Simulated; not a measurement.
# PbF3I, a composed functional: a self-consistent calculation at fixed positions

Program: an electronic-structure code (development build), plane waves with its own PAW datasets. The cell is a known structure type with other elements put in, then strained and with its atoms displaced. It was generated, and needn't be a real material.

## Input

Lengths are in Å, energies in eV and positions fractional. Keys for the starting density, mixing and convergence are left out.

```yaml
crystal:
  lattice:
    - [4.885553, 0.021598, 0.010767]
    - [0.021598, 4.767882, 0.039965]
    - [0.010767, 0.039965, 4.901405]
  atoms:
    - { symbol: Pb, position: [0.977824, 0.025834, 0.038494] }
    - { symbol: F, position: [0.475104, 0.981466, 0.029083] }
    - { symbol: F, position: [0.038622, 0.531419, 0.991445] }
    - { symbol: F, position: [0.031584, 0.005209, 0.497751] }
    - { symbol: I, position: [0.542221, 0.507537, 0.474433] }
kpoints:
  mp_grid: { grid: [4, 4, 4], shift: [0.5, 0.0, 0.0] }
magnetization:
  spin_polarized: false
scf:
  occupations: { method: fermi_dirac }
  lower_state_search: "off"
hamiltonian:
  pseudopotentials: { kind: paw }
  xc: { exchange: r2scan, correlation: pbesol }
basis:
  ecutwfc: 500
```

## Result

- Free energy: -21905.0441 eV per cell, -4381.0088 eV per atom (its zero depends on the PAW datasets)
- Energy extrapolated to zero smearing: -21904.8975 eV per cell
- Valence electrons: 52
- k-points at the start of the run: 32
- Spin: not polarised

Electrons near each atom are the smooth valence density's integral over a sphere (radii in Å: Pb 1.40, F 0.96, I 1.40). The spheres may overlap, only waves up to 11 Å⁻¹ are summed, and the values aren't ionic charges.

| Atom | Electrons |
|---|---|
| Pb 1 | 11.63 |
| F 2 | 6.64 |
| F 3 | 6.65 |
| F 4 | 6.65 |
| I 5 | 14.80 |

Long-wave Fourier components of the smooth valence density, as its integral over the cell times exp(-iG·r), in electrons:

| h k l | d, Å | Re | Im |
|---|---|---|---|
| 0 0 1 | 4.901 | 3.12 | -5.56 |
| 1 0 0 | 4.885 | 3.50 | 1.13 |
| 0 1 0 | 4.767 | 3.29 | 0.78 |
| 1 0 1 | 3.467 | 13.6 | -1.88 |
| 1 0 -1 | 3.453 | 12.2 | -3.93 |
| 0 1 1 | 3.446 | 12.9 | -1.46 |
| 1 1 0 | 3.427 | 13.6 | -4.03 |
| 1 -1 0 | 3.397 | 12.7 | -0.86 |
| 0 1 -1 | 3.389 | 13.1 | 1.81 |
| 1 1 1 | 2.828 | -18.1 | 2.29 |
| 1 -1 -1 | 2.803 | -18.4 | 7.40 |
| 1 1 -1 | 2.789 | -16.1 | 7.26 |
| 1 -1 1 | 2.780 | -18.2 | 2.49 |
| 0 0 2 | 2.450 | 27.3 | -1.20 |

This state isn't known to be the ground state.
